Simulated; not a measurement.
# Ag3Au, a composed functional: a self-consistent calculation at fixed positions

Program: an electronic-structure code (development build), plane waves with its own PAW datasets. The cell is a known structure type with other elements put in, at an estimated volume. It was generated, and needn't be a real material.

## Input

Lengths are in Å, energies in eV and positions fractional. Keys for the starting density, mixing and convergence are left out.

```yaml
crystal:
  lattice:
    - [3.937088, 0.0, 0.0]
    - [0.0, 3.937088, 0.0]
    - [0.0, 0.0, 3.937088]
  atoms:
    - { symbol: Ag, position: [0.0, 0.5, 0.5] }
    - { symbol: Ag, position: [0.5, 0.0, 0.5] }
    - { symbol: Ag, position: [0.5, 0.5, 0.0] }
    - { symbol: Au, position: [0.0, 0.0, 0.0] }
kpoints:
  mp_grid: { grid: [5, 5, 5], shift: [0.5, 0.5, 0.5] }
magnetization:
  spin_polarized: false
scf:
  occupations: { method: fermi_dirac }
  lower_state_search: "off"
hamiltonian:
  pseudopotentials: { kind: paw }
  xc: { exchange: r2scan, correlation: pbe }
basis:
  ecutwfc: 500
```

## Result

- Free energy: -35972.4986 eV per cell, -8993.1246 eV per atom (its zero depends on the PAW datasets)
- Energy extrapolated to zero smearing: -35972.4690 eV per cell
- Valence electrons: 76
- k-points at the start of the run: 10
- Spin: not polarised

Electrons near each atom are the smooth valence density's integral over a sphere (radii in Å: Ag 1.40, Au 1.40). The spheres may overlap, only waves up to 11 Å⁻¹ are summed, and the values aren't ionic charges.

| Atom | Electrons |
|---|---|
| Ag 1 | 18.33 |
| Ag 2 | 18.33 |
| Ag 3 | 18.33 |
| Au 4 | 18.06 |

Long-wave Fourier components of the smooth valence density, as its integral over the cell times exp(-iG·r), in electrons:

| h k l | d, Å | Re | Im |
|---|---|---|---|
| 0 0 1 | 3.937 | -0.60 | 0.00 |
| 0 1 0 | 3.937 | -0.60 | 0.00 |
| 1 0 0 | 3.937 | -0.60 | 0.00 |
| 0 1 1 | 2.784 | -0.99 | 0.00 |
| 0 1 -1 | 2.784 | -0.99 | 0.00 |
| 1 0 1 | 2.784 | -0.99 | 0.00 |
| 1 0 -1 | 2.784 | -0.99 | 0.00 |
| 1 1 0 | 2.784 | -0.99 | 0.00 |
| 1 -1 0 | 2.784 | -0.99 | 0.00 |
| 1 1 1 | 2.273 | 38.0 | 0.00 |
| 1 1 -1 | 2.273 | 38.0 | 0.00 |
| 1 -1 1 | 2.273 | 38.0 | 0.00 |
| 1 -1 -1 | 2.273 | 38.0 | 0.00 |
| 0 0 2 | 1.968 | 31.5 | 0.00 |

This state isn't known to be the ground state.
